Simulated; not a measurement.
# Ir2Mn6N2, a composed functional: a self-consistent calculation at fixed positions

Program: an electronic-structure code (development build), plane waves with its own PAW datasets. The cell is a slab in vacuum. It was generated, and needn't be a real material.

## Input

Lengths are in Å, energies in eV and positions fractional. Keys for the starting density, mixing and convergence are left out.

```yaml
crystal:
  lattice:
    - [3.910247, 0.0, 0.0]
    - [-0.019062, 3.902618, 0.0]
    - [0.0, 0.0, 22.96811697]
  atoms:
    - { symbol: Ir, position: [0.005165, 0.981056, 0.46000869] }
    - { symbol: Ir, position: [0.001717, 0.988616, 0.62992177] }
    - { symbol: Mn, position: [2.8e-05, 0.521569, 0.37406362] }
    - { symbol: Mn, position: [0.994017, 0.488846, 0.54583776] }
    - { symbol: Mn, position: [0.498412, 0.52948, 0.45479165] }
    - { symbol: Mn, position: [0.477585, 0.446538, 0.62663325] }
    - { symbol: Mn, position: [0.542424, 0.989576, 0.37007823] }
    - { symbol: Mn, position: [0.517594, 0.997379, 0.54367722] }
    - { symbol: "N", position: [0.534705, 0.521895, 0.37196973] }
    - { symbol: "N", position: [0.502681, 0.480325, 0.54289067] }
kpoints:
  mp_grid: { grid: [5, 5, 1], shift: [0.0, 0.5, 0.0] }
magnetization:
  spin_polarized: false
scf:
  occupations: { method: fermi_dirac }
  lower_state_search: "off"
hamiltonian:
  pseudopotentials: { kind: paw }
  xc:
    exchange: { pbe: { weight: 1.0, kappa: 1.085, mu: 0.2495 } }
    correlation: { pbe: { weight: 1.0, beta: 0.0631 } }
efield:
  axis: 3
  dipole_correction: true
basis:
  ecutwfc: 420
```

## Result

- Free energy: -48228.9327 eV per cell, -4822.8933 eV per atom (its zero depends on the PAW datasets)
- Energy extrapolated to zero smearing: -48228.6075 eV per cell
- Valence electrons: 134
- k-points at the start of the run: 13
- Spin: not polarised

Electrons near each atom are the smooth valence density's integral over a sphere (radii in Å: Ir 1.40, Mn 1.40, N 1.02). The spheres may overlap, only waves up to 11 Å⁻¹ are summed, and the values aren't ionic charges.

| Atom | Electrons |
|---|---|
| Ir 1 | 15.85 |
| Ir 2 | 15.70 |
| Mn 3 | 14.89 |
| Mn 4 | 14.98 |
| Mn 5 | 14.97 |
| Mn 6 | 14.57 |
| Mn 7 | 14.83 |
| Mn 8 | 15.02 |
| N 9 | 5.11 |
| N 10 | 5.14 |

Long-wave Fourier components of the smooth valence density, as its integral over the cell times exp(-iG·r), in electrons:

| h k l | d, Å | Re | Im |
|---|---|---|---|
| 0 0 1 | 22.968 | -110 | -0.88 |
| 0 0 2 | 11.484 | 52.8 | 0.78 |
| 0 0 3 | 7.656 | 4.07 | 0.83 |
| 0 0 4 | 5.742 | -31.8 | -3.59 |
| 0 0 5 | 4.594 | 24.2 | 6.21 |
| 1 0 0 | 3.910 | -6.27 | 3.53 |
| 0 1 0 | 3.903 | -6.05 | 2.45 |
| 1 0 1 | 3.855 | 8.78 | -0.16 |
| 1 0 -1 | 3.855 | 1.69 | -5.32 |
| 0 1 1 | 3.848 | 10.9 | 0.16 |
| 0 1 -1 | 3.848 | -0.19 | -4.83 |
| 0 0 6 | 3.828 | 1.98 | -7.07 |
| 1 0 2 | 3.701 | -7.09 | -1.62 |
| 1 0 -2 | 3.701 | 1.86 | 3.42 |

This state isn't known to be the ground state.
